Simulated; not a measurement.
# Ba2Zn2Be2F2, PBE: a self-consistent calculation at fixed positions

Program: an electronic-structure code (development build), plane waves with its own PAW datasets. The cell is a known structure type with other elements put in, then strained and with its atoms displaced. It was generated, and needn't be a real material.

## Input

Lengths are in Å, energies in eV and positions fractional. Keys for the starting density, mixing and convergence are left out.

```yaml
crystal:
  lattice:
    - [4.000761, 0.065472, -0.022297]
    - [0.065472, 4.160586, -0.012233]
    - [-0.050736, -0.027835, 9.301277]
  atoms:
    - { symbol: Ba, position: [0.224245, 0.26609, 0.344146] }
    - { symbol: Ba, position: [0.75084, 0.754912, 0.670174] }
    - { symbol: Zn, position: [0.251452, 0.728687, 0.989511] }
    - { symbol: Zn, position: [0.716852, 0.249114, 0.02094] }
    - { symbol: Be, position: [0.769276, 0.767574, 0.150653] }
    - { symbol: Be, position: [0.217599, 0.249911, 0.864169] }
    - { symbol: F, position: [0.237049, 0.744234, 0.491956] }
    - { symbol: F, position: [0.73591, 0.233361, 0.500425] }
kpoints:
  mp_grid: { grid: [5, 4, 2], shift: [0.0, 0.0, 0.5] }
magnetization:
  spin_polarized: false
scf:
  occupations: { method: fermi_dirac }
  lower_state_search: "off"
hamiltonian:
  pseudopotentials: { kind: paw }
  xc: pbe
basis:
  ecutwfc: 420
```

## Result

- Free energy: -20343.3414 eV per cell, -2542.9177 eV per atom (its zero depends on the PAW datasets)
- Energy extrapolated to zero smearing: -20343.2932 eV per cell
- Valence electrons: 62
- k-points at the start of the run: 20
- Spin: not polarised

Electrons near each atom are the smooth valence density's integral over a sphere (radii in Å: Ba 1.40, Zn 1.40, Be 1.31, F 0.96). The spheres may overlap, only waves up to 11 Å⁻¹ are summed, and the values aren't ionic charges.

| Atom | Electrons |
|---|---|
| Ba 1 | 7.46 |
| Ba 2 | 7.40 |
| Zn 3 | 11.26 |
| Zn 4 | 11.26 |
| Be 5 | 1.64 |
| Be 6 | 1.69 |
| F 7 | 6.74 |
| F 8 | 6.74 |

Long-wave Fourier components of the smooth valence density, as its integral over the cell times exp(-iG·r), in electrons:

| h k l | d, Å | Re | Im |
|---|---|---|---|
| 0 0 1 | 9.301 | 2.31 | -0.78 |
| 0 0 2 | 4.650 | 26.4 | -0.10 |
| 0 1 0 | 4.159 | -1.09 | -0.09 |
| 1 0 0 | 3.999 | -0.93 | -0.17 |
| 0 1 -1 | 3.805 | 7.15 | -0.12 |
| 0 1 1 | 3.789 | -9.85 | 0.63 |
| 1 0 -1 | 3.688 | 2.98 | 0.36 |
| 1 0 1 | 3.659 | -7.33 | -0.32 |
| 0 1 -2 | 3.109 | -4.29 | 0.17 |
| 0 0 3 | 3.100 | 11.1 | -3.24 |
| 0 1 2 | 3.091 | 2.93 | -1.21 |
| 1 0 -2 | 3.049 | -13.3 | -2.08 |
| 1 0 2 | 3.016 | 8.97 | 0.03 |
| 1 1 0 | 2.930 | 19.6 | 4.43 |

This state isn't known to be the ground state.
